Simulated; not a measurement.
# I4HgSe2, a composed functional: a self-consistent calculation at fixed positions

Program: an electronic-structure code (development build), plane waves with its own PAW datasets. The cell is a known structure type with other elements put in, at an estimated volume. It was generated, and needn't be a real material.

## Input

Lengths are in Å, energies in eV and positions fractional. Keys for the starting density, mixing and convergence are left out.

```yaml
crystal:
  lattice:
    - [6.040589, 0.0, 0.0]
    - [-3.020294, 5.231309, 0.0]
    - [0.0, -3.487535, 10.231283]
  atoms:
    - { symbol: I, position: [0.2075, 0.415, 0.6225] }
    - { symbol: I, position: [0.7925, 0.585, 0.3775] }
    - { symbol: Hg, position: [0.0, 0.0, 0.0] }
    - { symbol: Se, position: [0.0933, 0.1866, 0.2799] }
    - { symbol: Se, position: [0.9067, 0.8134, 0.7201] }
    - { symbol: I, position: [0.4019, 0.8038, 0.2057] }
    - { symbol: I, position: [0.5981, 0.1962, 0.7943] }
kpoints:
  mp_grid: { grid: [4, 4, 2], shift: [0.0, 0.0, 0.0] }
magnetization:
  spin_polarized: false
scf:
  occupations: { method: methfessel_paxton, width: 0.0102 }
  lower_state_search: "off"
hamiltonian:
  pseudopotentials: { kind: paw }
  xc:
    exchange: { pbe: { weight: 1.0, kappa: 1.015, mu: 0.2691 } }
    correlation: pbe
basis:
  ecutwfc: 420
```

## Result

- Free energy: -55144.5863 eV per cell, -7877.7980 eV per atom (its zero depends on the PAW datasets)
- Energy extrapolated to zero smearing: -55144.5863 eV per cell
- Valence electrons: 120
- k-points at the start of the run: 14
- Spin: not polarised

Electrons near each atom are the smooth valence density's integral over a sphere (radii in Å: I 1.40, Hg 1.40, Se 1.40). The spheres may overlap, only waves up to 11 Å⁻¹ are summed, and the values aren't ionic charges.

| Atom | Electrons |
|---|---|
| I 1 | 14.91 |
| I 2 | 14.91 |
| Hg 3 | 18.37 |
| Se 4 | 14.47 |
| Se 5 | 14.47 |
| I 6 | 14.91 |
| I 7 | 14.91 |

Long-wave Fourier components of the smooth valence density, as its integral over the cell times exp(-iG·r), in electrons:

| h k l | d, Å | Re | Im |
|---|---|---|---|
| 0 0 1 | 10.231 | -1.01 | 0.00 |
| 0 1 -1 | 5.157 | 24.1 | 0.00 |
| 1 0 0 | 5.157 | 24.1 | 0.00 |
| 1 -1 0 | 5.157 | 24.1 | 0.00 |
| 0 0 2 | 5.116 | -31.4 | 0.00 |
| 0 1 0 | 4.952 | 12.5 | 0.00 |
| 1 0 -1 | 4.952 | 12.5 | 0.00 |
| 1 -1 1 | 4.952 | 12.5 | 0.00 |
| 0 1 -2 | 4.322 | -10.1 | 0.00 |
| 1 0 1 | 4.322 | -10.1 | 0.00 |
| 1 -1 -1 | 4.322 | -10.1 | 0.00 |
| 0 1 1 | 3.982 | 39.1 | 0.00 |
| 1 0 -2 | 3.982 | 39.1 | 0.00 |
| 1 -1 2 | 3.982 | 39.1 | 0.00 |

This state isn't known to be the ground state.
